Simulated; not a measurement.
# Sr2RuO4, PBE: a self-consistent calculation at fixed positions

Program: an electronic-structure code (development build), plane waves with its own PAW datasets. The cell is disordered. It was generated, and needn't be a real material.

## Input

Lengths are in Å, energies in eV and positions fractional. Keys for the starting density, mixing and convergence are left out.

```yaml
crystal:
  lattice:
    - [4.608172, 0.892525, 1.534023]
    - [0.174482, 4.546811, -0.467853]
    - [-0.153383, 0.539698, 5.097691]
  atoms:
    - { symbol: Sr, position: [0.163792, 0.327513, 0.472138] }
    - { symbol: Sr, position: [0.291463, 0.864896, 0.932656] }
    - { symbol: Ru, position: [0.701752, 0.553195, 0.213343] }
    - { symbol: O, position: [0.671078, 0.408694, 0.807507] }
    - { symbol: O, position: [0.728502, 0.028016, 0.208078] }
    - { symbol: O, position: [0.828874, 0.967252, 0.499408] }
    - { symbol: O, position: [0.147735, 0.391392, 0.987121] }
kpoints:
  mp_grid: { grid: [4, 4, 4], shift: [0.0, 0.0, 0.0] }
magnetization:
  spin_polarized: false
scf:
  occupations: { method: fermi_dirac, width: 0.107 }
  lower_state_search: "off"
hamiltonian:
  pseudopotentials: { kind: paw }
  xc: pbe
basis:
  ecutwfc: 420
```

## Result

- Free energy: -15232.6546 eV per cell, -2176.0935 eV per atom (its zero depends on the PAW datasets)
- Energy extrapolated to zero smearing: -15232.5591 eV per cell
- Valence electrons: 60
- k-points at the start of the run: 36
- Spin: not polarised

Electrons near each atom are the smooth valence density's integral over a sphere (radii in Å: Sr 1.40, Ru 1.40, O 0.95). The spheres may overlap, only waves up to 11 Å⁻¹ are summed, and the values aren't ionic charges.

| Atom | Electrons |
|---|---|
| Sr 1 | 8.16 |
| Sr 2 | 8.18 |
| Ru 3 | 14.89 |
| O 4 | 5.46 |
| O 5 | 5.45 |
| O 6 | 5.41 |
| O 7 | 5.61 |

Long-wave Fourier components of the smooth valence density, as its integral over the cell times exp(-iG·r), in electrons:

| h k l | d, Å | Re | Im |
|---|---|---|---|
| 0 0 1 | 4.885 | 5.98 | -10.5 |
| 1 0 0 | 4.623 | 0.45 | 9.99 |
| 0 1 0 | 4.489 | -9.05 | -3.01 |
| 1 0 1 | 4.026 | 7.54 | -2.64 |
| 1 1 0 | 3.582 | -1.74 | -7.69 |
| 0 1 -1 | 3.403 | -8.06 | 0.89 |
| 0 1 1 | 3.216 | -2.35 | 6.55 |
| 1 1 1 | 3.194 | 1.21 | -3.14 |
| 1 -1 0 | 2.950 | 5.40 | 1.82 |
| 1 0 -1 | 2.940 | -14.9 | -3.76 |
| 1 -1 1 | 2.833 | -5.75 | -12.8 |
| 1 1 -1 | 2.657 | 3.39 | -11.9 |
| 1 0 2 | 2.496 | 16.7 | -17.1 |
| 0 0 2 | 2.442 | 0.14 | 1.60 |

This state isn't known to be the ground state.
